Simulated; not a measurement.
# In2Tl2Se4, PBE0: a self-consistent calculation at fixed positions

Program: an electronic-structure code (development build), plane waves with its own PAW datasets. The cell is a crystal's, with a point defect. It was generated, and needn't be a real material.

## Input

Lengths are in Å, energies in eV and positions fractional. Keys for the starting density, mixing and convergence are left out.

```yaml
crystal:
  lattice:
    - [-3.976857, 3.975217, 3.367797]
    - [3.984941, -3.982571, 3.386016]
    - [3.988971, 3.994684, -3.376476]
  atoms:
    - { symbol: In, position: [0.776696, 0.269395, 0.516104] }
    - { symbol: Tl, position: [0.243627, 0.748418, 0.502287] }
    - { symbol: Se, position: [0.642829, 0.154869, 0.808078] }
    - { symbol: Se, position: [0.1575, 0.311408, 0.505683] }
    - { symbol: Se, position: [0.339388, 0.815906, 0.137292] }
    - { symbol: Se, position: [0.839931, 0.655046, 0.525031] }
    - { symbol: Tl, position: [0.212074, 0.20078, 0.934315] }
    - { symbol: In, position: [0.745091, 0.759791, 0.970708] }
kpoints:
  mp_grid: { grid: [2, 2, 2], shift: [0, 0, 0] }
magnetization:
  spin_polarized: false
scf:
  occupations: { method: fermi_dirac }
hamiltonian:
  pseudopotentials: { kind: paw }
  xc: pbe0
basis:
  ecutwfc: 420
```

## Result

The hybrid ran on the mesh above. Its free energy and density were then corrected to a 4×4×3 mesh, by adding the change that a PBE run showed between the two meshes.

- Free energy: -55974.9758 eV per cell, -6996.8720 eV per atom (its zero depends on the PAW datasets)
- Valence electrons: 116
- k-points at the start of the run: 8
- Spin: not polarised

Electrons near each atom are the smooth valence density's integral over a sphere (radii in Å: In 1.40, Tl 1.40, Se 1.40). The spheres may overlap, only waves up to 11 Å⁻¹ are summed, and the values aren't ionic charges.

| Atom | Electrons |
|---|---|
| In 1 | 11.74 |
| Tl 2 | 11.48 |
| Se 3 | 15.21 |
| Se 4 | 15.14 |
| Se 5 | 14.97 |
| Se 6 | 15.26 |
| Tl 7 | 11.19 |
| In 8 | 11.25 |

Long-wave Fourier components of the smooth valence density, as the integral over the cell of the density times exp(-iG·r), in electrons:

| h k l | d, Å | Re | Im |
|---|---|---|---|
| 0 0 1 | 5.646 | -14.8 | 12.5 |
| 1 -1 0 | 5.628 | -14.5 | 0.12 |
| 0 1 0 | 5.160 | 2.75 | 0.41 |
| 0 1 -1 | 5.158 | 2.25 | 4.38 |
| 1 0 -1 | 5.147 | -3.76 | -2.76 |
| 1 0 0 | 5.147 | 3.21 | -0.16 |
| 1 -1 -1 | 3.987 | 6.32 | -0.88 |
| 1 -1 1 | 3.985 | 14.0 | 4.90 |
| 1 1 -1 | 3.377 | 15.0 | 6.13 |
| 0 1 1 | 3.158 | 36.7 | 8.67 |
| 0 1 -2 | 3.157 | -34.1 | 2.01 |
| 1 0 -2 | 3.155 | 30.0 | -2.40 |
| 1 0 1 | 3.154 | -34.7 | -2.31 |
| 1 -2 0 | 3.154 | -26.3 | 4.03 |

This state isn't known to be the ground state.
